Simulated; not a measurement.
# V2Rh6, r2SCAN: a self-consistent calculation at fixed positions

Program: an electronic-structure code (development build), plane waves with its own PAW datasets. The cell is strained, with displaced atoms. It was generated, and needn't be a real material.

## Input

Lengths are in Å, energies in eV and positions fractional. Keys for the starting density, mixing and convergence are left out.

```yaml
crystal:
  lattice:
    - [7.656659, 0.071975, 0.085437]
    - [0.035988, 3.810716, 0.001026]
    - [0.042719, 0.001026, 3.788728]
  atoms:
    - { symbol: V, position: [0.977894, 0.972392, 0.95851] }
    - { symbol: V, position: [0.512841, 0.024804, 0.958488] }
    - { symbol: Rh, position: [0.985501, 0.514637, 0.504234] }
    - { symbol: Rh, position: [0.476215, 0.570066, 0.414654] }
    - { symbol: Rh, position: [0.253674, 0.997259, 0.45649] }
    - { symbol: Rh, position: [0.751075, 0.940921, 0.463011] }
    - { symbol: Rh, position: [0.215288, 0.507756, 0.964625] }
    - { symbol: Rh, position: [0.745003, 0.514746, 0.986636] }
kpoints:
  mp_grid: { grid: [3, 5, 5], shift: [0.0, 0.0, 0.0] }
magnetization:
  spin_polarized: false
scf:
  occupations: { method: tetrahedron }
  lower_state_search: "off"
hamiltonian:
  pseudopotentials: { kind: paw }
  xc: r2scan
basis:
  ecutwfc: 500
```

## Result

- Free energy: -44327.0695 eV per cell, -5540.8837 eV per atom (its zero depends on the PAW datasets)
- Valence electrons: 128
- k-points at the start of the run: 38
- Spin: not polarised

Electrons near each atom are the smooth valence density's integral over a sphere (radii in Å: V 1.40, Rh 1.40). The spheres may overlap, only waves up to 11 Å⁻¹ are summed, and the values aren't ionic charges.

| Atom | Electrons |
|---|---|
| V 1 | 12.48 |
| V 2 | 12.28 |
| Rh 3 | 16.66 |
| Rh 4 | 16.59 |
| Rh 5 | 16.51 |
| Rh 6 | 16.72 |
| Rh 7 | 16.48 |
| Rh 8 | 16.66 |

Long-wave Fourier components of the smooth valence density, as the integral over the cell of the density times exp(-iG·r), in electrons:

| h k l | d, Å | Re | Im |
|---|---|---|---|
| 1 0 0 | 7.654 | 2.69 | 2.06 |
| 2 0 0 | 3.827 | -6.07 | 1.71 |
| 0 1 0 | 3.810 | -5.78 | 13.3 |
| 0 0 1 | 3.788 | -4.36 | -3.60 |
| 1 1 0 | 3.437 | -7.71 | 0.59 |
| 1 0 1 | 3.426 | 0.19 | 9.65 |
| 1 -1 0 | 3.386 | 0.45 | 2.25 |
| 1 0 -1 | 3.365 | 0.90 | -4.13 |
| 2 1 0 | 2.726 | -5.37 | 1.80 |
| 2 0 1 | 2.723 | -0.36 | -7.22 |
| 0 1 1 | 2.687 | -2.79 | -6.05 |
| 0 1 -1 | 2.686 | -8.21 | -6.92 |
| 2 -1 0 | 2.675 | -1.84 | 1.81 |
| 2 0 -1 | 2.663 | -4.84 | -9.89 |

This state isn't known to be the ground state.
